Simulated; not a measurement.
# Pt2Cu2Se10Rb2, r2SCAN: a self-consistent calculation at fixed positions

Program: an electronic-structure code (development build), plane waves with its own PAW datasets. The cell is a known structure type with other elements put in, at an estimated volume. It was generated, and needn't be a real material.

## Input

Lengths are in Å, energies in eV and positions fractional. Keys for the starting density, mixing and convergence are left out.

```yaml
crystal:
  lattice:
    - [6.256692, 0.0, 0.0]
    - [0.0, 7.271291, 0.0]
    - [-1.913849, 0.0, 8.792429]
  atoms:
    - { symbol: Pt, position: [0.5, 0.0, 0.5] }
    - { symbol: Pt, position: [0.5, 0.5, 0.5] }
    - { symbol: Cu, position: [0.1108, 0.25, 0.6099] }
    - { symbol: Cu, position: [0.8892, 0.75, 0.3901] }
    - { symbol: Se, position: [0.724, 0.25, 0.6359] }
    - { symbol: Se, position: [0.276, 0.75, 0.3641] }
    - { symbol: Se, position: [0.7088, 0.25, 0.8933] }
    - { symbol: Se, position: [0.2912, 0.75, 0.1067] }
    - { symbol: Se, position: [0.0432, 0.75, 0.6597] }
    - { symbol: Se, position: [0.9568, 0.25, 0.3403] }
    - { symbol: Se, position: [0.3115, 0.9874, 0.7129] }
    - { symbol: Se, position: [0.6885, 0.4874, 0.2871] }
    - { symbol: Se, position: [0.6885, 0.0126, 0.2871] }
    - { symbol: Se, position: [0.3115, 0.5126, 0.7129] }
    - { symbol: Rb, position: [0.2553, 0.25, 0.0493] }
    - { symbol: Rb, position: [0.7447, 0.75, 0.9507] }
kpoints:
  mp_grid: { grid: [3, 3, 2], shift: [0.0, 0.5, 0.5] }
magnetization:
  spin_polarized: false
scf:
  occupations: { method: gaussian, width: 0.0889 }
  lower_state_search: "off"
hamiltonian:
  pseudopotentials: { kind: paw }
  xc: r2scan
basis:
  ecutwfc: 500
```

## Result

- Free energy: -99681.1217 eV per cell, -6230.0701 eV per atom (its zero depends on the PAW datasets)
- Energy extrapolated to zero smearing: -99681.1217 eV per cell
- Valence electrons: 252
- k-points at the start of the run: 6
- Spin: not polarised

Electrons near each atom are the smooth valence density's integral over a sphere (radii in Å: Pt 1.40, Cu 1.40, Se 1.40, Rb 1.40). The spheres may overlap, only waves up to 11 Å⁻¹ are summed, and the values aren't ionic charges.

| Atom | Electrons |
|---|---|
| Pt 1 | 17.12 |
| Pt 2 | 17.12 |
| Cu 3 | 18.69 |
| Cu 4 | 18.69 |
| Se 5 | 15.23 |
| Se 6 | 15.23 |
| Se 7 | 15.01 |
| Se 8 | 15.01 |
| Se 9 | 15.08 |
| Se 10 | 15.08 |
| Se 11 | 15.13 |
| Se 12 | 15.13 |
| Se 13 | 15.13 |
| Se 14 | 15.13 |
| Rb 15 | 7.45 |
| Rb 16 | 7.45 |

Long-wave Fourier components of the smooth valence density, as its integral over the cell times exp(-iG·r), in electrons:

| h k l | d, Å | Re | Im |
|---|---|---|---|
| 0 0 1 | 8.792 | -73.1 | 0.00 |
| 1 0 0 | 6.114 | -11.1 | 0.00 |
| 1 0 -1 | 5.610 | -31.8 | 0.00 |
| 0 1 1 | 5.603 | 28.8 | 0.00 |
| 0 1 -1 | 5.603 | -28.8 | 0.00 |
| 1 1 0 | 4.679 | 29.2 | 0.00 |
| 1 -1 0 | 4.679 | -29.2 | 0.00 |
| 1 0 1 | 4.583 | 24.8 | 0.00 |
| 1 1 -1 | 4.441 | 14.2 | 0.00 |
| 1 -1 -1 | 4.441 | -14.2 | 0.00 |
| 0 0 2 | 4.396 | -11.0 | 0.00 |
| 1 0 -2 | 3.995 | 36.7 | 0.00 |
| 1 1 1 | 3.877 | -5.68 | 0.00 |
| 1 -1 1 | 3.877 | 5.68 | 0.00 |

This state isn't known to be the ground state.
